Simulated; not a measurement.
# Co2Ga2, PBE with spin-orbit coupling: a self-consistent calculation at fixed positions

Program: an electronic-structure code (development build), plane waves with its own PAW datasets. The cell is a known structure type with other elements put in, at an estimated volume, with no exact symmetry. It was generated, and needn't be a real material.

## Input

Lengths are in Å, energies in eV and positions fractional. Keys for the starting density, mixing and convergence are left out.

```yaml
crystal:
  lattice:
    - [2.867304, -0.032918, -0.007476]
    - [-0.032918, 2.958526, -0.026415]
    - [-0.014952, -0.05283, 5.631572]
  atoms:
    - { symbol: Co, position: [0.469377, 0.50419, 0.2405745], spin: 2.68, spin_axis: [0.0, 0.0, 1.0] }
    - { symbol: Ga, position: [0.978919, 0.986147, 0.484651] }
    - { symbol: Co, position: [0.469377, 0.50419, 0.7405745], spin: 2.68, spin_axis: [1.0, 0.0, 0.0] }
    - { symbol: Ga, position: [0.978919, 0.986147, 0.984651] }
kpoints:
  mp_grid: { grid: [6, 6, 3], shift: [0.5, 0.0, 0.0] }
magnetization:
  noncollinear: true
  spin_orbit: true
scf:
  occupations: { method: fermi_dirac, width: 0.0338 }
hamiltonian:
  pseudopotentials: { kind: paw_fr }
  xc: pbe
basis:
  ecutwfc: 420
```

## Result

The moments were held by a constraint that the input above leaves out: spin_locking {"lock_directions": true}.

- Free energy: -17819.9771 eV per cell, -4454.9943 eV per atom (its zero depends on the PAW datasets)
- Energy extrapolated to zero smearing: -17819.9725 eV per cell
- Valence electrons: 60
- k-points at the start of the run: 108
- Spin: spinor wavefunctions
- Total spin moment of the cell: about (0.2, 0.0, 0.2) μB

Electrons near each atom are the smooth valence density's integral over a sphere (radii in Å: Co 1.39, Ga 1.40). The spheres may overlap, only waves up to 11 Å⁻¹ are summed, and the values aren't ionic charges. The spin moments are the program's own, under a smooth weight round each atom that overlaps its neighbours', so an atom can show some of a neighbour's spin and they needn't add up to the total.

| Atom | Electrons | Spin moment (x, y, z), μB |
|---|---|---|
| Co 1 | 16.96 | 0.00, 0.00, 0.19 |
| Ga 2 | 12.48 | 0.00, 0.00, 0.00 |
| Co 3 | 16.96 | 0.19, 0.00, 0.00 |
| Ga 4 | 12.48 | 0.00, 0.00, 0.00 |

Long-wave Fourier components of the smooth valence density, as its integral over the cell times exp(-iG·r), in electrons:

| h k l | d, Å | Re | Im |
|---|---|---|---|
| 0 1 0 | 2.958 | -7.15 | 2.26 |
| 1 0 0 | 2.867 | -6.68 | -2.40 |
| 0 0 2 | 2.815 | -7.06 | 0.49 |
| 1 -1 0 | 2.082 | 33.6 | 4.94 |
| 0 1 -2 | 2.058 | 33.4 | -4.32 |
| 1 1 0 | 2.035 | 32.8 | 6.25 |
| 0 1 2 | 2.021 | 32.6 | 5.62 |
| 1 0 -2 | 2.014 | 33.0 | 0.58 |
| 1 0 2 | 2.003 | 31.3 | 10.3 |
| 1 -1 2 | 1.681 | -3.67 | -2.54 |
| 1 -1 -2 | 1.667 | -4.24 | -3.36 |
| 1 1 -2 | 1.663 | -4.16 | -0.45 |
| 1 1 2 | 1.637 | -4.41 | 0.26 |
| 0 2 0 | 1.479 | 24.3 | 1.10 |
